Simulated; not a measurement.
# MoInS4, LDA with spin-orbit coupling: a self-consistent calculation at fixed positions

Program: an electronic-structure code (development build), plane waves with its own PAW datasets. The cell is a crystal's, with a point defect. It was generated, and needn't be a real material.

## Input

Lengths are in Å, energies in eV and positions fractional. Keys for the starting density, mixing and convergence are left out.

```yaml
crystal:
  lattice:
    - [3.330701, 0.099569, -0.049748]
    - [-1.579121, 2.647435, -0.010732]
    - [-0.193537, -0.159948, 12.822219]
  atoms:
    - { symbol: Mo, position: [0.302294, 0.623391, 0.244211], spin: 2, spin_axis: [-0.01509, -0.01247, 0.99981] }
    - { symbol: In, position: [0.691901, 0.349037, 0.744659] }
    - { symbol: S, position: [0.345267, 0.659166, 0.633395] }
    - { symbol: S, position: [0.65335, 0.334012, 0.124689] }
    - { symbol: S, position: [0.314415, 0.624896, 0.875516] }
    - { symbol: S, position: [0.673517, 0.333038, 0.372342] }
kpoints:
  mp_grid: { grid: [6, 7, 2], shift: [0.0, 0.0, 0.5] }
magnetization:
  noncollinear: true
  spin_orbit: true
scf:
  occupations: { method: fermi_dirac }
hamiltonian:
  pseudopotentials: { kind: paw_fr }
  xc: lda
basis:
  ecutwfc: 420
```

## Result

- Free energy: -13782.6024 eV per cell, -2297.1004 eV per atom (its zero depends on the PAW datasets)
- Energy extrapolated to zero smearing: -13782.5618 eV per cell
- Valence electrons: 51
- k-points at the start of the run: 84
- Spin: spinor wavefunctions, with every site's spin moment under 0.01 μB

Electrons near each atom are the smooth valence density's integral over a sphere (radii in Å: Mo 1.40, In 1.40, S 1.32). The spheres may overlap, only waves up to 11 Å⁻¹ are summed, and the values aren't ionic charges.

| Atom | Electrons |
|---|---|
| Mo 1 | 12.81 |
| In 2 | 12.10 |
| S 3 | 5.54 |
| S 4 | 5.42 |
| S 5 | 5.27 |
| S 6 | 5.31 |

Long-wave Fourier components of the smooth valence density, as its integral over the cell times exp(-iG·r), in electrons:

| h k l | d, Å | Re | Im |
|---|---|---|---|
| 0 0 1 | 12.815 | 0.38 | -0.81 |
| 0 0 2 | 6.407 | -23.8 | -1.60 |
| 0 0 3 | 4.272 | 0.47 | 0.28 |
| 0 0 4 | 3.204 | 4.65 | 2.69 |
| 1 0 0 | 2.910 | -10.0 | -0.34 |
| 1 0 -1 | 2.861 | 7.75 | -0.62 |
| 1 0 1 | 2.814 | -7.58 | -0.94 |
| 1 -1 0 | 2.755 | -10.7 | 0.80 |
| 1 -1 -1 | 2.700 | -6.09 | 0.96 |
| 0 1 0 | 2.693 | -13.6 | -1.10 |
| 1 0 -2 | 2.689 | 4.81 | -0.75 |
| 1 -1 1 | 2.687 | 6.43 | -0.24 |
| 0 1 -1 | 2.648 | -5.60 | -0.21 |
| 0 1 1 | 2.623 | 4.88 | 0.54 |

This state isn't known to be the ground state.
